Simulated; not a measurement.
# Tl6As2S6, PBE: a self-consistent calculation at fixed positions

Program: an electronic-structure code (development build), plane waves with its own PAW datasets. The cell is a slab in vacuum. It was generated, and needn't be a real material.

## Input

Lengths are in Å, energies in eV and positions fractional. Keys for the starting density, mixing and convergence are left out.

```yaml
crystal:
  lattice:
    - [5.994974, 0.0, 0.0]
    - [-1.573272, -5.784406, 0.0]
    - [0.0, 0.0, 21.098939]
  atoms:
    - { symbol: Tl, position: [0.548951, 0.927014, 0.050139] }
    - { symbol: Tl, position: [0.173512, 0.597276, 0.306735] }
    - { symbol: Tl, position: [0.649219, 0.683012, 0.211037] }
    - { symbol: Tl, position: [0.325905, 0.36714, 0.449653] }
    - { symbol: Tl, position: [0.869407, 0.504202, 0.033996] }
    - { symbol: Tl, position: [0.58422, 0.1805, 0.30021] }
    - { symbol: As, position: [0.189217, 0.24799, 0.16319] }
    - { symbol: As, position: [0.85548, 0.860048, 0.402023] }
    - { symbol: S, position: [0.817061, 0.221489, 0.166427] }
    - { symbol: S, position: [0.483192, 0.868287, 0.412785] }
    - { symbol: S, position: [0.351144, 0.372267, 0.069195] }
    - { symbol: S, position: [0.950587, 0.974514, 0.320451] }
    - { symbol: S, position: [0.170535, 0.828046, 0.150574] }
    - { symbol: S, position: [0.813978, 0.480037, 0.404309] }
kpoints:
  mp_grid: { grid: [3, 3, 1], shift: [0.0, 0.0, 0.0] }
magnetization:
  spin_polarized: false
scf:
  occupations: { method: fermi_dirac }
  lower_state_search: "off"
hamiltonian:
  pseudopotentials: { kind: paw }
  xc: pbe
basis:
  ecutwfc: 420
```

## Result

- Free energy: -83791.3880 eV per cell, -5985.0991 eV per atom (its zero depends on the PAW datasets)
- Energy extrapolated to zero smearing: -83791.3852 eV per cell
- Valence electrons: 144
- k-points at the start of the run: 5
- Spin: not polarised

Electrons near each atom are the smooth valence density's integral over a sphere (radii in Å: Tl 1.40, As 1.40, S 1.32). The spheres may overlap, only waves up to 11 Å⁻¹ are summed, and the values aren't ionic charges.

| Atom | Electrons |
|---|---|
| Tl 1 | 11.14 |
| Tl 2 | 11.20 |
| Tl 3 | 11.15 |
| Tl 4 | 11.14 |
| Tl 5 | 11.13 |
| Tl 6 | 11.22 |
| As 7 | 14.08 |
| As 8 | 14.79 |
| S 9 | 5.31 |
| S 10 | 5.30 |
| S 11 | 5.27 |
| S 12 | 5.80 |
| S 13 | 5.13 |
| S 14 | 5.34 |

Long-wave Fourier components of the smooth valence density, as its integral over the cell times exp(-iG·r), in electrons:

| h k l | d, Å | Re | Im |
|---|---|---|---|
| 0 0 1 | 21.099 | 2.04 | -92.7 |
| 0 0 2 | 10.550 | -0.78 | 5.24 |
| 0 0 3 | 7.033 | 8.40 | -34.5 |
| 1 0 0 | 5.785 | -2.27 | 5.87 |
| 0 1 0 | 5.784 | -5.13 | 0.05 |
| 1 0 1 | 5.579 | -0.04 | 0.09 |
| 1 0 -1 | 5.579 | -4.18 | 1.27 |
| 0 1 1 | 5.579 | -3.22 | -5.48 |
| 0 1 -1 | 5.579 | -2.71 | -5.77 |
| 0 0 4 | 5.275 | -7.83 | 4.07 |
| 1 0 2 | 5.072 | -14.1 | 6.80 |
| 1 0 -2 | 5.072 | 7.10 | 0.17 |
| 0 1 2 | 5.072 | -17.2 | 4.59 |
| 0 1 -2 | 5.072 | 8.56 | -1.54 |

This state isn't known to be the ground state.
